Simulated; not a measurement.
# Rh4Sr2B4, r2SCAN: a self-consistent calculation at fixed positions

Program: an electronic-structure code (development build), plane waves with its own PAW datasets. The cell is strained, with displaced atoms. It was generated, and needn't be a real material.

## Input

Lengths are in Å, energies in eV and positions fractional. Keys for the starting density, mixing and convergence are left out.

```yaml
crystal:
  lattice:
    - [-0.071139, 4.876598, 3.211599]
    - [0.033784, -4.705783, 2.943525]
    - [5.505849, -0.144974, -3.110844]
  atoms:
    - { symbol: Rh, position: [0.312523, 0.32173, 0.720821] }
    - { symbol: Rh, position: [0.641361, 0.636901, 0.246419] }
    - { symbol: Rh, position: [0.348899, 0.857559, 0.756028] }
    - { symbol: Rh, position: [0.143903, 0.643472, 0.242686] }
    - { symbol: Sr, position: [0.045121, 0.004242, 0.021663] }
    - { symbol: Sr, position: [0.721722, 0.200649, 0.450406] }
    - { symbol: B, position: [0.368125, 0.676115, 0.030574] }
    - { symbol: B, position: [0.659753, 0.27618, 0.990751] }
    - { symbol: B, position: [0.423258, 0.616082, 0.490835] }
    - { symbol: B, position: [0.083774, 0.910055, 0.484022] }
kpoints:
  mp_grid: { grid: [4, 4, 4], shift: [0.0, 0.5, 0.5] }
magnetization:
  spin_polarized: false
scf:
  occupations: { method: fermi_dirac }
  lower_state_search: "off"
hamiltonian:
  pseudopotentials: { kind: paw }
  xc: r2scan
basis:
  ecutwfc: 500
```

## Result

- Free energy: -33401.4347 eV per cell, -3340.1435 eV per atom (its zero depends on the PAW datasets)
- Energy extrapolated to zero smearing: -33401.3864 eV per cell
- Valence electrons: 100
- k-points at the start of the run: 32
- Spin: not polarised

Electrons near each atom are the smooth valence density's integral over a sphere (radii in Å: Rh 1.40, Sr 1.40, B 1.15). The spheres may overlap, only waves up to 11 Å⁻¹ are summed, and the values aren't ionic charges.

| Atom | Electrons |
|---|---|
| Rh 1 | 16.49 |
| Rh 2 | 16.69 |
| Rh 3 | 16.66 |
| Rh 4 | 16.70 |
| Sr 5 | 8.09 |
| Sr 6 | 8.11 |
| B 7 | 3.12 |
| B 8 | 2.65 |
| B 9 | 2.79 |
| B 10 | 3.15 |

Long-wave Fourier components of the smooth valence density, as its integral over the cell times exp(-iG·r), in electrons:

| h k l | d, Å | Re | Im |
|---|---|---|---|
| 0 0 1 | 5.486 | -0.86 | -4.23 |
| 1 0 -1 | 4.819 | -19.3 | 9.25 |
| 1 -1 0 | 4.785 | -0.77 | -0.42 |
| 1 0 0 | 4.738 | -10.9 | -21.5 |
| 0 1 0 | 4.588 | -7.12 | 15.3 |
| 0 1 -1 | 4.581 | -17.4 | -12.2 |
| 1 -1 -1 | 3.645 | 4.27 | -2.63 |
| 1 -1 1 | 3.568 | 4.25 | -1.16 |
| 1 1 -1 | 3.074 | -0.88 | 2.44 |
| 1 0 -2 | 3.042 | 19.1 | 20.2 |
| 1 0 1 | 2.982 | 23.2 | -13.2 |
| 0 1 1 | 2.964 | 19.5 | 19.5 |
| 0 1 -2 | 2.958 | 16.1 | -20.8 |
| 2 -1 -1 | 2.819 | -9.12 | -7.75 |

This state isn't known to be the ground state.
